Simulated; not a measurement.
# RhSc3C4, a composed functional: a self-consistent calculation at fixed positions

Program: an electronic-structure code (development build), plane waves with its own PAW datasets. The cell is a known structure type with other elements put in, at an estimated volume. It was generated, and needn't be a real material.

## Input

Lengths are in Å, energies in eV and positions fractional. Keys for the starting density, mixing and convergence are left out.

```yaml
crystal:
  lattice:
    - [0.0, 4.362902, 0.0]
    - [3.35437, 0.0, 0.0]
    - [1.677185, 2.181451, -6.021866]
  atoms:
    - { symbol: Rh, position: [0.0, 0.5, 0.0] }
    - { symbol: Sc, position: [0.5, 0.0, 0.0] }
    - { symbol: Sc, position: [0.81111, 0.81111, 0.37778] }
    - { symbol: Sc, position: [0.18889, 0.18889, 0.62222] }
    - { symbol: C, position: [0.4598, 0.6252, 0.7496] }
    - { symbol: C, position: [0.7906, 0.6252, 0.7496] }
    - { symbol: C, position: [0.5402, 0.3748, 0.2504] }
    - { symbol: C, position: [0.2094, 0.3748, 0.2504] }
kpoints:
  mp_grid: { grid: [3, 4, 2], shift: [0, 0, 0] }
magnetization:
  spin_polarized: false
scf:
  occupations: { method: fermi_dirac }
hamiltonian:
  pseudopotentials: { kind: paw }
  xc:
    exchange: hjs_pbesol
    correlation: pbesol
    exx: { coeff: 0.3, omega: 0.151 }
basis:
  ecutwfc: 420
```

## Result

The hybrid ran on the mesh above. Its free energy and density were then corrected to a 5×6×3 mesh, by adding the change that a PBEsol run showed between the two meshes.

- Free energy: -13720.8080 eV per cell, -1715.1010 eV per atom (its zero depends on the PAW datasets)
- Valence electrons: 66
- k-points at the start of the run: 14
- Spin: not polarised

Electrons near each atom are the smooth valence density's integral over a sphere (radii in Å: Rh 1.40, Sc 1.40, C 1.06). The spheres may overlap, only waves up to 11 Å⁻¹ are summed, and the values aren't ionic charges.

| Atom | Electrons |
|---|---|
| Rh 1 | 16.98 |
| Sc 2 | 10.04 |
| Sc 3 | 9.87 |
| Sc 4 | 9.87 |
| C 5 | 4.20 |
| C 6 | 4.20 |
| C 7 | 4.20 |
| C 8 | 4.20 |

Long-wave Fourier components of the smooth valence density, as its integral over the cell times exp(-iG·r), in electrons:

| h k l | d, Å | Re | Im |
|---|---|---|---|
| 0 0 1 | 6.022 | 10.9 | 0.00 |
| 1 0 0 | 4.102 | 6.93 | 0.00 |
| 1 0 1 | 4.102 | 6.93 | 0.00 |
| 0 1 0 | 3.231 | -6.75 | 0.00 |
| 0 1 1 | 3.231 | -6.75 | 0.00 |
| 0 0 2 | 3.011 | 8.11 | 0.00 |
| 1 0 2 | 2.954 | -3.73 | 0.00 |
| 1 0 -1 | 2.954 | -3.73 | 0.00 |
| 1 1 1 | 2.659 | 0.30 | 0.00 |
| 1 -1 0 | 2.659 | 0.30 | 0.00 |
| 0 1 2 | 2.574 | -7.96 | 0.00 |
| 0 1 -1 | 2.574 | -7.96 | 0.00 |
| 1 1 0 | 2.433 | -21.2 | 0.00 |
| 1 1 2 | 2.433 | -21.2 | 0.00 |

This state isn't known to be the ground state.
